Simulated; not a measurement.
# Li4Se, r2SCAN: a self-consistent calculation at fixed positions

Program: an electronic-structure code (development build), plane waves with its own PAW datasets. The cell is a crystal's, with a point defect. It was generated, and needn't be a real material.

## Input

Lengths are in Å, energies in eV and positions fractional. Keys for the starting density, mixing and convergence are left out.

```yaml
crystal:
  lattice:
    - [-3.040349, -0.002983, 3.044436]
    - [3.044223, 0.001177, 3.048309]
    - [0.00416, 6.086698, -0.001806]
  atoms:
    - { symbol: Li, position: [0.02563, 0.498874, 0.254708] }
    - { symbol: Li, position: [0.521259, 0.939864, 0.737208] }
    - { symbol: Li, position: [0.047654, 0.503417, 0.771456] }
    - { symbol: Li, position: [0.506089, 0.998173, 0.246952] }
    - { symbol: Se, position: [0.503646, 0.486672, 0.480133] }
kpoints:
  mp_grid: { grid: [4, 4, 3], shift: [0.5, 0.5, 0.0] }
magnetization:
  spin_polarized: false
scf:
  occupations: { method: fermi_dirac }
  lower_state_search: "off"
hamiltonian:
  pseudopotentials: { kind: paw }
  xc: r2scan
basis:
  ecutwfc: 500
```

## Result

- Free energy: -6302.1188 eV per cell, -1260.4238 eV per atom (its zero depends on the PAW datasets)
- Energy extrapolated to zero smearing: -6302.1174 eV per cell
- Valence electrons: 28
- k-points at the start of the run: 24
- Spin: not polarised

Electrons near each atom are the smooth valence density's integral over a sphere (radii in Å: Li 1.40, Se 1.40). The spheres may overlap, only waves up to 11 Å⁻¹ are summed, and the values aren't ionic charges.

| Atom | Electrons |
|---|---|
| Li 1 | 2.60 |
| Li 2 | 2.52 |
| Li 3 | 2.44 |
| Li 4 | 2.57 |
| Se 5 | 15.13 |

Long-wave Fourier components of the smooth valence density, as its integral over the cell times exp(-iG·r), in electrons:

| h k l | d, Å | Re | Im |
|---|---|---|---|
| 0 0 1 | 6.087 | -14.1 | -1.85 |
| 0 1 0 | 4.308 | -13.2 | -0.21 |
| 1 0 0 | 4.303 | -13.2 | -0.35 |
| 0 1 1 | 3.517 | 10.8 | 2.36 |
| 1 0 -1 | 3.516 | 12.3 | -1.81 |
| 0 1 -1 | 3.515 | 12.6 | -0.43 |
| 1 0 1 | 3.511 | 12.5 | 1.09 |
| 1 1 0 | 3.046 | 4.00 | 1.13 |
| 0 0 2 | 3.043 | 3.67 | 2.99 |
| 1 -1 0 | 3.042 | 4.10 | 0.61 |
| 1 1 -1 | 2.725 | -10.3 | 0.59 |
| 1 1 1 | 2.724 | -9.79 | -1.62 |
| 1 -1 -1 | 2.723 | -8.98 | 1.97 |
| 1 -1 1 | 2.720 | -11.1 | 0.05 |

This state isn't known to be the ground state.
